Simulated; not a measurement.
# Br, revPBE0: a self-consistent calculation at fixed positions

Program: an electronic-structure code (development build), plane waves with its own PAW datasets. The system is an isolated atom, molecule or cluster in a periodic box.

## Input

Lengths are in Å, energies in eV and positions fractional. Keys for the starting density, mixing and convergence are left out.

```yaml
crystal:
  lattice:
    - [8.499358, 0.0, 0.0]
    - [0.0, 8.558303, 0.0]
    - [0.0, 0.0, 8.185394]
  atoms:
    - { symbol: Br, position: [0.5, 0.5, 0.5], spin: 2.0 }
kpoints:
  mp_grid: { grid: [1, 1, 1], shift: [0, 0, 0] }
magnetization:
  spin_polarized: true
scf:
  occupations: { method: fermi_dirac }
hamiltonian:
  pseudopotentials: { kind: paw }
  xc: revpbe0
basis:
  ecutwfc: 420
total_charge: -1
```

## Result

- Free energy: -2792.3321 eV per cell, -2792.3321 eV per atom (its zero depends on the PAW datasets)
- Valence electrons: 8
- k-points at the start of the run: 1
- Spin: collinear, with every site's spin moment under 0.01 μB

Electrons near each atom are the smooth valence density's integral over a sphere (radii in Å: Br 1.40). The spheres may overlap, only waves up to 11 Å⁻¹ are summed, and the values aren't ionic charges.

| Atom | Electrons |
|---|---|
| Br 1 | 6.06 |

Long-wave Fourier components of the smooth valence density, as its integral over the cell times exp(-iG·r), in electrons:

| h k l | d, Å | Re | Im |
|---|---|---|---|
| 0 1 0 | 8.558 | -6.97 | 0.00 |
| 1 0 0 | 8.499 | -6.95 | 0.00 |
| 0 0 1 | 8.185 | -6.88 | 0.00 |
| 1 1 0 | 6.031 | 6.08 | 0.00 |
| 1 -1 0 | 6.031 | 6.08 | 0.00 |
| 0 1 1 | 5.915 | 6.02 | 0.00 |
| 0 1 -1 | 5.915 | 6.02 | 0.00 |
| 1 0 1 | 5.896 | 6.01 | 0.00 |
| 1 0 -1 | 5.896 | 6.01 | 0.00 |
| 1 1 1 | 4.855 | -5.28 | 0.00 |
| 1 1 -1 | 4.855 | -5.28 | 0.00 |
| 1 -1 1 | 4.855 | -5.28 | 0.00 |
| 1 -1 -1 | 4.855 | -5.28 | 0.00 |
| 0 2 0 | 4.279 | 4.70 | 0.00 |

This state isn't known to be the ground state.
